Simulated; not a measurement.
# Ag2Ca2O6, a composed functional: a self-consistent calculation at fixed positions

Program: an electronic-structure code (development build), plane waves with its own PAW datasets. The cell is a known structure type with other elements put in, at an estimated volume. It was generated, and needn't be a real material.

## Input

Lengths are in Å, energies in eV and positions fractional. Keys for the starting density, mixing and convergence are left out.

```yaml
crystal:
  lattice:
    - [5.728803, 0.0, 0.0]
    - [-2.864402, 4.961291, 0.0]
    - [0.0, -3.307524, 5.308837]
  atoms:
    - { symbol: Ag, position: [0.3602, 0.7204, 0.0806] }
    - { symbol: Ag, position: [0.6398, 0.2796, 0.9194] }
    - { symbol: Ca, position: [0.1478, 0.2956, 0.4434] }
    - { symbol: Ca, position: [0.8522, 0.7044, 0.5566] }
    - { symbol: O, position: [0.5626, 0.5144, 0.7278] }
    - { symbol: O, position: [0.2134, 0.776, 0.7278] }
    - { symbol: O, position: [0.9518, 0.1652, 0.7278] }
    - { symbol: O, position: [0.4374, 0.4856, 0.2722] }
    - { symbol: O, position: [0.7866, 0.224, 0.2722] }
    - { symbol: O, position: [0.0482, 0.8348, 0.2722] }
kpoints:
  mp_grid: { grid: [4, 4, 4], shift: [0.0, 0.0, 0.0] }
magnetization:
  spin_polarized: false
scf:
  occupations: { method: tetrahedron }
  lower_state_search: "off"
hamiltonian:
  pseudopotentials: { kind: paw }
  xc: { exchange: { rpbe: 0.4, b88: 0.6 }, correlation: lyp }
basis:
  ecutwfc: 420
```

## Result

- Free energy: -22257.6653 eV per cell, -2225.7665 eV per atom (its zero depends on the PAW datasets)
- Valence electrons: 94
- k-points at the start of the run: 14
- Spin: not polarised

Electrons near each atom are the smooth valence density's integral over a sphere (radii in Å: Ag 1.40, Ca 1.40, O 0.95). The spheres may overlap, only waves up to 11 Å⁻¹ are summed, and the values aren't ionic charges.

| Atom | Electrons |
|---|---|
| Ag 1 | 17.65 |
| Ag 2 | 17.65 |
| Ca 3 | 9.07 |
| Ca 4 | 9.07 |
| O 5 | 5.47 |
| O 6 | 5.47 |
| O 7 | 5.47 |
| O 8 | 5.47 |
| O 9 | 5.47 |
| O 10 | 5.47 |

Long-wave Fourier components of the smooth valence density, as its integral over the cell times exp(-iG·r), in electrons:

| h k l | d, Å | Re | Im |
|---|---|---|---|
| 0 0 1 | 5.309 | 8.93 | 0.00 |
| 1 0 0 | 4.737 | -8.13 | 0.00 |
| 1 -1 0 | 4.737 | -8.13 | 0.00 |
| 0 1 -1 | 4.737 | -8.13 | 0.00 |
| 1 0 -1 | 4.211 | -13.0 | 0.00 |
| 1 -1 1 | 4.211 | -13.0 | 0.00 |
| 0 1 0 | 4.211 | -13.0 | 0.00 |
| 0 1 -2 | 3.105 | -31.4 | 0.00 |
| 1 0 1 | 3.105 | -31.4 | 0.00 |
| 1 -1 -1 | 3.105 | -31.4 | 0.00 |
| 2 -1 0 | 2.864 | 23.0 | 0.00 |
| 1 1 -1 | 2.864 | 23.0 | 0.00 |
| 1 -2 1 | 2.864 | 23.0 | 0.00 |
| 1 -1 2 | 2.680 | 5.20 | 0.00 |

This state isn't known to be the ground state.
